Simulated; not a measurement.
# Nb, PBE +U with spin-orbit coupling: a self-consistent calculation at fixed positions

Program: an electronic-structure code (development build), plane waves with its own PAW datasets. The cell is a known structure type with other elements put in, at an estimated volume. It was generated, and needn't be a real material.

## Input

Lengths are in Å, energies in eV and positions fractional. Keys for the starting density, mixing and convergence are left out.

```yaml
crystal:
  lattice:
    - [0.0, 2.091245, 2.091245]
    - [2.091245, 0.0, 2.091245]
    - [2.091245, 2.091245, 0.0]
  atoms:
    - { symbol: Nb, position: [0.0, 0.0, 0.0] }
kpoints:
  mp_grid: { grid: [7, 7, 7], shift: [0.0, 0.0, 0.0] }
magnetization:
  noncollinear: true
  spin_orbit: true
scf:
  occupations: { method: fermi_dirac }
hamiltonian:
  pseudopotentials: { kind: paw_fr }
  xc: pbe
  hubbard:
    projectors: all-electron-ortho-atomic
    sites: [{ species: Nb, l: d, u: 6.5, j: 0.81 }]
basis:
  ecutwfc: 420
```

## Result

- Free energy: -4546.6748 eV per cell, -4546.6748 eV per atom (its zero depends on the PAW datasets)
- Energy extrapolated to zero smearing: -4546.6588 eV per cell
- Valence electrons: 13
- k-points at the start of the run: 20
- Spin: spinor wavefunctions, with every site's spin moment under 0.01 μB

Electrons near each atom are the smooth valence density's integral over a sphere (radii in Å: Nb 1.40). The spheres may overlap, only waves up to 11 Å⁻¹ are summed, and the values aren't ionic charges.

| Atom | Electrons |
|---|---|
| Nb 1 | 11.55 |

Eigenvalues of the Hubbard occupation matrices (spin and orbital together):

- Nb 1 4d: 0.17 0.17 0.17 0.17 0.18 0.18 0.81 0.81 0.81 0.81

Long-wave Fourier components of the smooth valence density, as its integral over the cell times exp(-iG·r), in electrons:

| h k l | d, Å | Re | Im |
|---|---|---|---|
| 0 0 1 | 2.415 | 5.16 | 0.00 |
| 0 1 0 | 2.415 | 5.16 | 0.00 |
| 1 0 0 | 2.415 | 5.16 | 0.00 |
| 1 1 1 | 2.415 | 5.16 | 0.00 |
| 0 1 1 | 2.091 | 4.06 | 0.00 |
| 1 0 1 | 2.091 | 4.06 | 0.00 |
| 1 1 0 | 2.091 | 4.06 | 0.00 |
| 0 1 -1 | 1.479 | 1.75 | 0.00 |
| 1 0 -1 | 1.479 | 1.75 | 0.00 |
| 1 1 2 | 1.479 | 1.75 | 0.00 |
| 1 2 1 | 1.479 | 1.75 | 0.00 |
| 1 -1 0 | 1.479 | 1.75 | 0.00 |
| 2 1 1 | 1.479 | 1.75 | 0.00 |
| 0 1 2 | 1.261 | 0.81 | 0.00 |

A later search on this cell and these settings reached a lower state, so the state above isn't the ground state.
